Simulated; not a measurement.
# Pd2S2, LDA: a self-consistent calculation at fixed positions

Program: an electronic-structure code (development build), plane waves with its own PAW datasets. The cell is a known structure type with other elements put in, at an estimated volume. It was generated, and needn't be a real material.

## Input

Lengths are in Å, energies in eV and positions fractional. Keys for the starting density, mixing and convergence are left out.

```yaml
crystal:
  lattice:
    - [5.25103307, 2.62551654, 2.62551654]
    - [2.62551654, 5.25103307, 2.62551654]
    - [2.62551654, 2.62551654, 5.25103307]
  atoms:
    - { symbol: Pd, position: [0.0, 0.0, 0.0], spin: 2.0 }
    - { symbol: Pd, position: [0.5, 0.5, 0.5], spin: 2.0 }
    - { symbol: S, position: [0.25, 0.25, 0.25] }
    - { symbol: S, position: [0.75, 0.75, 0.75] }
kpoints:
  mp_grid: { grid: [6, 6, 6], shift: [0.5, 0.5, 0.5] }
magnetization:
  spin_polarized: true
scf:
  occupations: { method: fermi_dirac, width: 0.0297 }
hamiltonian:
  pseudopotentials: { kind: paw }
  xc: lda
basis:
  ecutwfc: 420
```

## Result

- Free energy: -15428.4282 eV per cell, -3857.1070 eV per atom (its zero depends on the PAW datasets)
- Energy extrapolated to zero smearing: -15428.4247 eV per cell
- Valence electrons: 48
- k-points at the start of the run: 28
- Spin: collinear, with every site's spin moment under 0.01 μB

Electrons near each atom are the smooth valence density's integral over a sphere (radii in Å: Pd 1.40, S 1.32). The spheres may overlap, only waves up to 11 Å⁻¹ are summed, and the values aren't ionic charges.

| Atom | Electrons |
|---|---|
| Pd 1 | 17.08 |
| Pd 2 | 17.08 |
| S 3 | 5.16 |
| S 4 | 5.16 |

Long-wave Fourier components of the smooth valence density, as its integral over the cell times exp(-iG·r), in electrons:

| h k l | d, Å | Re | Im |
|---|---|---|---|
| 2 2 2 | 3.032 | 18.2 | 0.00 |
| 1 1 0 | 3.032 | 18.2 | 0.00 |
| 0 1 1 | 3.032 | 18.2 | 0.00 |
| 1 0 1 | 3.032 | 18.2 | 0.00 |
| 2 1 1 | 2.626 | 24.5 | 0.00 |
| 1 1 2 | 2.626 | 24.5 | 0.00 |
| 1 2 1 | 2.626 | 24.5 | 0.00 |
| 2 3 3 | 1.857 | 14.2 | 0.00 |
| 3 2 3 | 1.857 | 14.2 | 0.00 |
| 3 3 2 | 1.857 | 14.2 | 0.00 |
| 1 0 -1 | 1.857 | 14.2 | 0.00 |
| 1 -1 0 | 1.857 | 14.2 | 0.00 |
| 0 1 -1 | 1.857 | 14.2 | 0.00 |
| 4 3 3 | 1.583 | 9.41 | 0.00 |

This state isn't known to be the ground state.
